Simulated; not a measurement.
# CuP, PBE0: a self-consistent calculation at fixed positions

Program: an electronic-structure code (development build), plane waves with its own PAW datasets. The cell is a known structure type with other elements put in, then strained and with its atoms displaced. It was generated, and needn't be a real material.

## Input

Lengths are in Å, energies in eV and positions fractional. Keys for the starting density, mixing and convergence are left out.

```yaml
crystal:
  lattice:
    - [3.229963, -0.046369, 0.062013]
    - [-0.046369, 3.339476, 0.051035]
    - [0.062013, 0.051035, 3.144422]
  atoms:
    - { symbol: Cu, position: [0.008252, 0.983488, 0.984656], spin: 1.0 }
    - { symbol: P, position: [0.539593, 0.505652, 0.603457] }
kpoints:
  mp_grid: { grid: [3, 3, 4], shift: [0, 0, 0] }
magnetization:
  spin_polarized: true
scf:
  occupations: { method: fermi_dirac }
hamiltonian:
  pseudopotentials: { kind: paw }
  xc: pbe0
basis:
  ecutwfc: 420
```

## Result

The hybrid ran on the mesh above. Its free energy and density were then corrected to a 6×5×6 mesh, by adding the change that a PBE run showed between the two meshes.

- Free energy: -7379.5077 eV per cell, -3689.7538 eV per atom (its zero depends on the PAW datasets)
- Valence electrons: 24
- k-points at the start of the run: 19
- Spin: collinear
- Total spin moment of the cell: about 0.2 μB

Electrons near each atom are the smooth valence density's integral over a sphere (radii in Å: Cu 1.40, P 1.39). The spheres may overlap, only waves up to 11 Å⁻¹ are summed, and the values aren't ionic charges. The spin moments are the program's own, from other spheres that don't overlap.

| Atom | Electrons | Spin moment, μB |
|---|---|---|
| Cu 1 | 18.30 | 0.07 |
| P 2 | 4.15 | 0.09 |

Long-wave Fourier components of the smooth valence density, as its integral over the cell times exp(-iG·r), in electrons:

| h k l | d, Å | Re | Im |
|---|---|---|---|
| 0 1 0 | 3.337 | 13.1 | 1.66 |
| 1 0 0 | 3.227 | 13.1 | -0.28 |
| 0 0 1 | 3.142 | 13.3 | 2.62 |
| 1 -1 0 | 2.354 | 13.4 | -2.15 |
| 0 1 1 | 2.325 | 13.0 | 2.12 |
| 1 0 1 | 2.297 | 13.1 | 0.07 |
| 1 1 0 | 2.287 | 13.2 | 0.49 |
| 0 1 -1 | 2.251 | 13.0 | 0.41 |
| 1 0 -1 | 2.208 | 12.7 | -1.63 |
| 1 1 1 | 1.895 | 10.8 | 1.74 |
| 1 -1 1 | 1.889 | 10.8 | -0.54 |
| 1 -1 -1 | 1.879 | 10.4 | -2.77 |
| 1 1 -1 | 1.806 | 10.5 | -0.48 |
| 0 2 0 | 1.669 | 9.49 | 2.02 |

This state isn't known to be the ground state.
